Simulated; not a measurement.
# Na2Pt2S2, PBE: a self-consistent calculation at fixed positions

Program: an electronic-structure code (development build), plane waves with its own PAW datasets. The cell is a known structure type with other elements put in, then strained and with its atoms displaced. It was generated, and needn't be a real material.

## Input

Lengths are in Å, energies in eV and positions fractional. Keys for the starting density, mixing and convergence are left out.

```yaml
crystal:
  lattice:
    - [2.904516, 3.618272, 0.005828]
    - [2.905653, -3.619184, 0.000495]
    - [-0.006539, -0.004429, -6.010058]
  atoms:
    - { symbol: Na, position: [0.424171, 0.624016, 0.729519] }
    - { symbol: Na, position: [0.619306, 0.354617, 0.25137] }
    - { symbol: Pt, position: [0.021173, 0.014867, 0.012396] }
    - { symbol: Pt, position: [0.001731, 0.015996, 0.461516] }
    - { symbol: S, position: [0.800492, 0.231655, 0.769927] }
    - { symbol: S, position: [0.218754, 0.818987, 0.241775] }
kpoints:
  mp_grid: { grid: [4, 4, 3], shift: [0.5, 0.5, 0.5] }
magnetization:
  spin_polarized: false
scf:
  occupations: { method: fermi_dirac, width: 0.0169 }
  lower_state_search: "off"
hamiltonian:
  pseudopotentials: { kind: paw }
  xc: pbe
basis:
  ecutwfc: 420
```

## Result

- Free energy: -29824.2645 eV per cell, -4970.7107 eV per atom (its zero depends on the PAW datasets)
- Energy extrapolated to zero smearing: -29824.2627 eV per cell
- Valence electrons: 66
- k-points at the start of the run: 24
- Spin: not polarised

Electrons near each atom are the smooth valence density's integral over a sphere (radii in Å: Na 1.40, Pt 1.40, S 1.32). The spheres may overlap, only waves up to 11 Å⁻¹ are summed, and the values aren't ionic charges.

| Atom | Electrons |
|---|---|
| Na 1 | 8.22 |
| Na 2 | 8.28 |
| Pt 3 | 17.53 |
| Pt 4 | 17.32 |
| S 5 | 5.60 |
| S 6 | 6.44 |

Long-wave Fourier components of the smooth valence density, as its integral over the cell times exp(-iG·r), in electrons:

| h k l | d, Å | Re | Im |
|---|---|---|---|
| 0 0 1 | 6.010 | 0.17 | -5.07 |
| 0 1 0 | 4.532 | 20.6 | -3.86 |
| 1 0 0 | 4.530 | 18.2 | -0.44 |
| 1 0 -1 | 3.622 | -0.17 | 3.79 |
| 0 1 -1 | 3.620 | 5.72 | 4.92 |
| 1 -1 0 | 3.619 | 20.7 | -0.29 |
| 0 1 1 | 3.617 | -3.45 | -6.55 |
| 1 0 1 | 3.613 | 2.63 | -5.62 |
| 1 -1 -1 | 3.102 | 15.1 | -0.95 |
| 1 -1 1 | 3.098 | -15.8 | -3.27 |
| 0 0 2 | 3.005 | 2.10 | 2.20 |
| 1 1 0 | 2.905 | 37.9 | -5.44 |
| 1 1 -1 | 2.618 | -2.77 | 2.35 |
| 1 1 1 | 2.613 | 1.96 | -4.18 |

This state isn't known to be the ground state.
